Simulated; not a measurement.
# Se4Pt2Nd2Cu2Ga6, PBE: a self-consistent calculation at fixed positions

Program: an electronic-structure code (development build), plane waves with its own PAW datasets. The cell is a stack of two films. It was generated, and needn't be a real material.

## Input

Lengths are in Å, energies in eV and positions fractional. Keys for the starting density, mixing and convergence are left out.

```yaml
crystal:
  lattice:
    - [4.704263, 0.014995, -0.056789]
    - [0.012878, 4.155855, -0.029025]
    - [-0.216811, -0.129027, 17.519563]
  atoms:
    - { symbol: Se, position: [0.053705, 0.67019, 0.031674] }
    - { symbol: Se, position: [0.05096, 0.169841, 0.218533] }
    - { symbol: Se, position: [0.546301, 0.669611, 0.157126] }
    - { symbol: Se, position: [0.547479, 0.162259, 0.34503] }
    - { symbol: Pt, position: [0.80957, 0.174856, 0.096622] }
    - { symbol: Pt, position: [0.810326, 0.66898, 0.280211] }
    - { symbol: Nd, position: [0.880232, 0.442707, 0.659832] }
    - { symbol: Nd, position: [0.390687, 0.936614, 0.943531] }
    - { symbol: Cu, position: [0.90592, 0.424587, 0.437717] }
    - { symbol: Cu, position: [0.383623, 0.937708, 0.727973] }
    - { symbol: Ga, position: [0.396146, 0.439099, 0.516091] }
    - { symbol: Ga, position: [0.891282, 0.928611, 0.803554] }
    - { symbol: Ga, position: [0.890495, 0.930519, 0.517391] }
    - { symbol: Ga, position: [0.398392, 0.429179, 0.798932] }
    - { symbol: Ga, position: [0.397265, 0.941674, 0.595157] }
    - { symbol: Ga, position: [0.89138, 0.436906, 0.879356] }
kpoints:
  mp_grid: { grid: [4, 4, 1], shift: [0.0, 0.5, 0.0] }
magnetization:
  spin_polarized: false
scf:
  occupations: { method: fermi_dirac }
  lower_state_search: "off"
hamiltonian:
  pseudopotentials: { kind: paw }
  xc: pbe
basis:
  ecutwfc: 420
```

## Result

- Free energy: -97533.4402 eV per cell, -6095.8400 eV per atom (its zero depends on the PAW datasets)
- Energy extrapolated to zero smearing: -97532.7308 eV per cell
- Valence electrons: 244
- k-points at the start of the run: 8
- Spin: not polarised

Electrons near each atom are the smooth valence density's integral over a sphere (radii in Å: Se 1.40, Pt 1.40, Nd 1.40, Cu 1.40, Ga 1.40). The spheres may overlap, only waves up to 11 Å⁻¹ are summed, and the values aren't ionic charges.

| Atom | Electrons |
|---|---|
| Se 1 | 15.11 |
| Se 2 | 14.98 |
| Se 3 | 14.92 |
| Se 4 | 14.81 |
| Pt 5 | 16.95 |
| Pt 6 | 16.90 |
| Nd 7 | 11.43 |
| Nd 8 | 11.58 |
| Cu 9 | 18.41 |
| Cu 10 | 18.69 |
| Ga 11 | 12.00 |
| Ga 12 | 12.14 |
| Ga 13 | 12.00 |
| Ga 14 | 12.09 |
| Ga 15 | 12.26 |
| Ga 16 | 12.12 |

Long-wave Fourier components of the smooth valence density, as its integral over the cell times exp(-iG·r), in electrons:

| h k l | d, Å | Re | Im |
|---|---|---|---|
| 0 0 1 | 17.514 | -3.63 | -1.59 |
| 0 0 2 | 8.757 | -12.2 | -5.89 |
| 0 0 3 | 5.838 | -21.1 | -10.9 |
| 1 0 0 | 4.703 | 10.5 | 25.5 |
| 1 0 -1 | 4.570 | -21.8 | 12.8 |
| 1 0 1 | 4.515 | 41.6 | -18.3 |
| 0 0 4 | 4.379 | 15.9 | -12.0 |
| 1 0 -2 | 4.186 | 26.3 | -8.37 |
| 0 1 0 | 4.155 | 0.50 | -0.47 |
| 1 0 2 | 4.102 | 8.14 | 4.32 |
| 0 1 -1 | 4.056 | 13.7 | 0.51 |
| 0 1 1 | 4.030 | -7.53 | 26.2 |
| 0 1 -2 | 3.775 | -29.0 | 15.7 |
| 0 1 2 | 3.734 | -1.18 | -16.7 |

This state isn't known to be the ground state.
